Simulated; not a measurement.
# Ga8InK3, PBE: a self-consistent calculation at fixed positions

Program: an electronic-structure code (development build), plane waves with its own PAW datasets. The cell is a crystal's, with a point defect. It was generated, and needn't be a real material.

## Input

Lengths are in Å, energies in eV and positions fractional. Keys for the starting density, mixing and convergence are left out.

```yaml
crystal:
  lattice:
    - [0.00904, 6.398629, 0.00664]
    - [6.386428, 0.00904, -0.003449]
    - [3.201799, 3.196008, -7.520411]
  atoms:
    - { symbol: Ga, position: [0.404162, 0.701511, 0.187016] }
    - { symbol: Ga, position: [0.298692, 0.608933, 0.787277] }
    - { symbol: Ga, position: [0.387863, 0.056107, 0.21175] }
    - { symbol: Ga, position: [0.903772, 0.600108, 0.786071] }
    - { symbol: Ga, position: [0.233002, 0.442934, 0.536518] }
    - { symbol: In, position: [0.56713, 0.749027, 0.430284] }
    - { symbol: Ga, position: [0.214558, 0.023716, 0.556538] }
    - { symbol: Ga, position: [0.984078, 0.77591, 0.47123] }
    - { symbol: K, position: [0.858621, 0.381431, 0.269969] }
    - { symbol: K, position: [0.639048, 0.125399, 0.747736] }
    - { symbol: K, position: [0.004361, 0.994793, 0.004812] }
    - { symbol: Ga, position: [0.491567, 0.491755, 0.006132] }
kpoints:
  mp_grid: { grid: [3, 3, 3], shift: [0.5, 0.5, 0.5] }
magnetization:
  spin_polarized: false
scf:
  occupations: { method: cold, width: 0.0129 }
  lower_state_search: "off"
hamiltonian:
  pseudopotentials: { kind: paw }
  xc: pbe
basis:
  ecutwfc: 420
```

## Result

- Free energy: -40476.6561 eV per cell, -3373.0547 eV per atom (its zero depends on the PAW datasets)
- Energy extrapolated to zero smearing: -40476.6561 eV per cell
- Valence electrons: 144
- k-points at the start of the run: 14
- Spin: not polarised

Electrons near each atom are the smooth valence density's integral over a sphere (radii in Å: Ga 1.40, In 1.40, K 1.40). The spheres may overlap, only waves up to 11 Å⁻¹ are summed, and the values aren't ionic charges.

| Atom | Electrons |
|---|---|
| Ga 1 | 12.13 |
| Ga 2 | 11.97 |
| Ga 3 | 12.06 |
| Ga 4 | 12.04 |
| Ga 5 | 12.05 |
| In 6 | 11.60 |
| Ga 7 | 11.94 |
| Ga 8 | 12.05 |
| K 9 | 7.83 |
| K 10 | 7.84 |
| K 11 | 7.85 |
| Ga 12 | 12.12 |

Long-wave Fourier components of the smooth valence density, as its integral over the cell times exp(-iG·r), in electrons:

| h k l | d, Å | Re | Im |
|---|---|---|---|
| 0 0 1 | 7.522 | -13.7 | -0.18 |
| 1 0 0 | 5.893 | -11.5 | -25.3 |
| 1 0 1 | 5.884 | -15.5 | 27.3 |
| 0 1 1 | 5.881 | -7.57 | -22.2 |
| 0 1 0 | 5.876 | -13.1 | 27.5 |
| 1 1 1 | 4.527 | -4.31 | -1.23 |
| 1 -1 0 | 4.514 | 1.94 | -1.05 |
| 1 0 -1 | 3.951 | -13.9 | -7.26 |
| 0 1 2 | 3.946 | -8.05 | -8.30 |
| 1 0 2 | 3.943 | -9.89 | -1.12 |
| 0 1 -1 | 3.942 | -8.77 | 5.12 |
| 1 1 0 | 3.880 | 6.91 | -2.11 |
| 1 1 2 | 3.877 | 7.46 | 3.85 |
| 1 -1 -1 | 3.874 | -0.98 | 3.15 |

This state isn't known to be the ground state.
